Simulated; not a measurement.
# W4Al4B4, a composed functional: a self-consistent calculation at fixed positions

Program: an electronic-structure code (development build), plane waves with its own PAW datasets. The cell is a slab in vacuum. It was generated, and needn't be a real material.

## Input

Lengths are in Å, energies in eV and positions fractional. Keys for the starting density, mixing and convergence are left out.

```yaml
crystal:
  lattice:
    - [3.165988, 0.0, 0.0]
    - [2.082615, 6.779959, 0.0]
    - [0.0, 0.0, 21.80285706]
  atoms:
    - { symbol: W, position: [0.953395, 0.167104, 0.38985716] }
    - { symbol: W, position: [0.976398, 0.147326, 0.53455466] }
    - { symbol: W, position: [0.139217, 0.791318, 0.46847094] }
    - { symbol: W, position: [0.182764, 0.767787, 0.61014284] }
    - { symbol: Al, position: [0.371866, 0.383641, 0.4693614] }
    - { symbol: Al, position: [0.353286, 0.366687, 0.60791082] }
    - { symbol: Al, position: [0.681629, 0.606274, 0.3916998] }
    - { symbol: Al, position: [0.744715, 0.554949, 0.53466327] }
    - { symbol: B, position: [0.475313, 0.049182, 0.46932437] }
    - { symbol: B, position: [0.553698, 0.034178, 0.60884016] }
    - { symbol: B, position: [0.544023, 0.915146, 0.39338323] }
    - { symbol: B, position: [0.577375, 0.886814, 0.54044234] }
kpoints:
  mp_grid: { grid: [6, 3, 1], shift: [0.0, 0.5, 0.0] }
magnetization:
  spin_polarized: false
scf:
  occupations: { method: fermi_dirac }
  lower_state_search: "off"
hamiltonian:
  pseudopotentials: { kind: paw }
  xc: { exchange: { rpw86: 0.12, slater: 0.88 }, correlation: lda }
efield:
  axis: 3
  dipole_correction: true
basis:
  ecutwfc: 420
```

## Result

- Free energy: -43391.4800 eV per cell, -3615.9567 eV per atom (its zero depends on the PAW datasets)
- Energy extrapolated to zero smearing: -43391.3587 eV per cell
- Valence electrons: 80
- k-points at the start of the run: 10
- Spin: not polarised

Electrons near each atom are the smooth valence density's integral over a sphere (radii in Å: W 1.40, Al 1.40, B 1.15). The spheres may overlap, only waves up to 11 Å⁻¹ are summed, and the values aren't ionic charges.

| Atom | Electrons |
|---|---|
| W 1 | 12.32 |
| W 2 | 12.94 |
| W 3 | 12.86 |
| W 4 | 12.41 |
| Al 5 | 2.74 |
| Al 6 | 2.30 |
| Al 7 | 2.31 |
| Al 8 | 2.88 |
| B 9 | 3.35 |
| B 10 | 2.88 |
| B 11 | 2.97 |
| B 12 | 3.38 |

Long-wave Fourier components of the smooth valence density, as its integral over the cell times exp(-iG·r), in electrons:

| h k l | d, Å | Re | Im |
|---|---|---|---|
| 0 0 1 | 21.803 | -68.8 | 0.53 |
| 0 0 2 | 10.901 | 41.5 | -0.91 |
| 0 0 3 | 7.268 | -11.7 | 1.05 |
| 0 1 0 | 6.780 | 20.0 | 4.24 |
| 0 1 1 | 6.474 | -25.5 | -5.47 |
| 0 1 -1 | 6.474 | -9.63 | -1.97 |
| 0 1 2 | 5.757 | 21.8 | 4.72 |
| 0 1 -2 | 5.757 | 0.89 | 0.10 |
| 0 0 4 | 5.451 | -7.85 | -0.97 |
| 0 1 3 | 4.958 | -9.60 | -2.14 |
| 0 1 -3 | 4.958 | 1.26 | 0.27 |
| 0 0 5 | 4.361 | 12.5 | 0.75 |
| 0 1 4 | 4.248 | -5.94 | -1.12 |
| 0 1 -4 | 4.248 | 3.91 | 0.98 |

This state isn't known to be the ground state.
